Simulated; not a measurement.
# Al11Au4, PBE: a self-consistent calculation at fixed positions

Program: an electronic-structure code (development build), plane waves with its own PAW datasets. The cell is a known structure type with other elements put in, then strained and with its atoms displaced. It was generated, and needn't be a real material.

## Input

Lengths are in Å, energies in eV and positions fractional. Keys for the starting density, mixing and convergence are left out.

```yaml
crystal:
  lattice:
    - [5.283842, -0.015223, 0.080337]
    - [-2.421265, 8.721011, 0.103623]
    - [-0.873068, -0.107238, 4.970038]
  atoms:
    - { symbol: Al, position: [0.690984, 0.369878, 0.169035] }
    - { symbol: Al, position: [0.291929, 0.641093, 0.801642] }
    - { symbol: Al, position: [0.980079, 0.989399, 0.99212] }
    - { symbol: Al, position: [0.889216, 0.117444, 0.471723] }
    - { symbol: Al, position: [0.133483, 0.880805, 0.507695] }
    - { symbol: Au, position: [0.867165, 0.385264, 0.693669] }
    - { symbol: Au, position: [0.133194, 0.617386, 0.323834] }
    - { symbol: Al, position: [0.186138, 0.320546, 0.073579] }
    - { symbol: Al, position: [0.82708, 0.680477, 0.95909] }
    - { symbol: Al, position: [0.526863, 0.129164, 0.85249] }
    - { symbol: Al, position: [0.443238, 0.844082, 0.157634] }
    - { symbol: Au, position: [0.390127, 0.138327, 0.362126] }
    - { symbol: Au, position: [0.629402, 0.868288, 0.656262] }
    - { symbol: Al, position: [0.338395, 0.365923, 0.559488] }
    - { symbol: Al, position: [0.653031, 0.622211, 0.443323] }
kpoints:
  mp_grid: { grid: [4, 2, 4], shift: [0.5, 0.5, 0.5] }
magnetization:
  spin_polarized: false
scf:
  occupations: { method: fermi_dirac }
  lower_state_search: "off"
hamiltonian:
  pseudopotentials: { kind: paw }
  xc: pbe
basis:
  ecutwfc: 420
```

## Result

- Free energy: -58507.2304 eV per cell, -3900.4820 eV per atom (its zero depends on the PAW datasets)
- Energy extrapolated to zero smearing: -58507.1141 eV per cell
- Valence electrons: 109
- k-points at the start of the run: 16
- Spin: not polarised

Electrons near each atom are the smooth valence density's integral over a sphere (radii in Å: Al 1.40, Au 1.40). The spheres may overlap, only waves up to 11 Å⁻¹ are summed, and the values aren't ionic charges.

| Atom | Electrons |
|---|---|
| Al 1 | 2.38 |
| Al 2 | 2.49 |
| Al 3 | 2.37 |
| Al 4 | 2.25 |
| Al 5 | 2.35 |
| Au 6 | 18.13 |
| Au 7 | 18.28 |
| Al 8 | 2.40 |
| Al 9 | 2.41 |
| Al 10 | 2.26 |
| Al 11 | 2.37 |
| Au 12 | 18.36 |
| Au 13 | 18.39 |
| Al 14 | 2.47 |
| Al 15 | 2.39 |

Long-wave Fourier components of the smooth valence density, as its integral over the cell times exp(-iG·r), in electrons:

| h k l | d, Å | Re | Im |
|---|---|---|---|
| 0 1 0 | 8.715 | -2.65 | 0.17 |
| 1 0 0 | 5.028 | -2.47 | 0.94 |
| 0 0 1 | 4.984 | -29.7 | 1.40 |
| 1 -1 0 | 4.969 | -27.3 | -0.48 |
| 0 2 0 | 4.357 | -1.67 | 0.25 |
| 0 1 -1 | 4.337 | -2.58 | -0.26 |
| 0 1 1 | 4.316 | -2.78 | 0.91 |
| 1 1 0 | 3.924 | -26.2 | 2.34 |
| 1 0 -1 | 3.848 | 37.5 | 0.94 |
| 1 -2 0 | 3.841 | 41.9 | 0.49 |
| 1 -1 -1 | 3.813 | 28.7 | 0.95 |
| 1 0 1 | 3.295 | -25.4 | 1.95 |
| 0 2 -1 | 3.290 | 41.0 | 1.14 |
| 1 1 -1 | 3.285 | -9.36 | -1.00 |

This state isn't known to be the ground state.
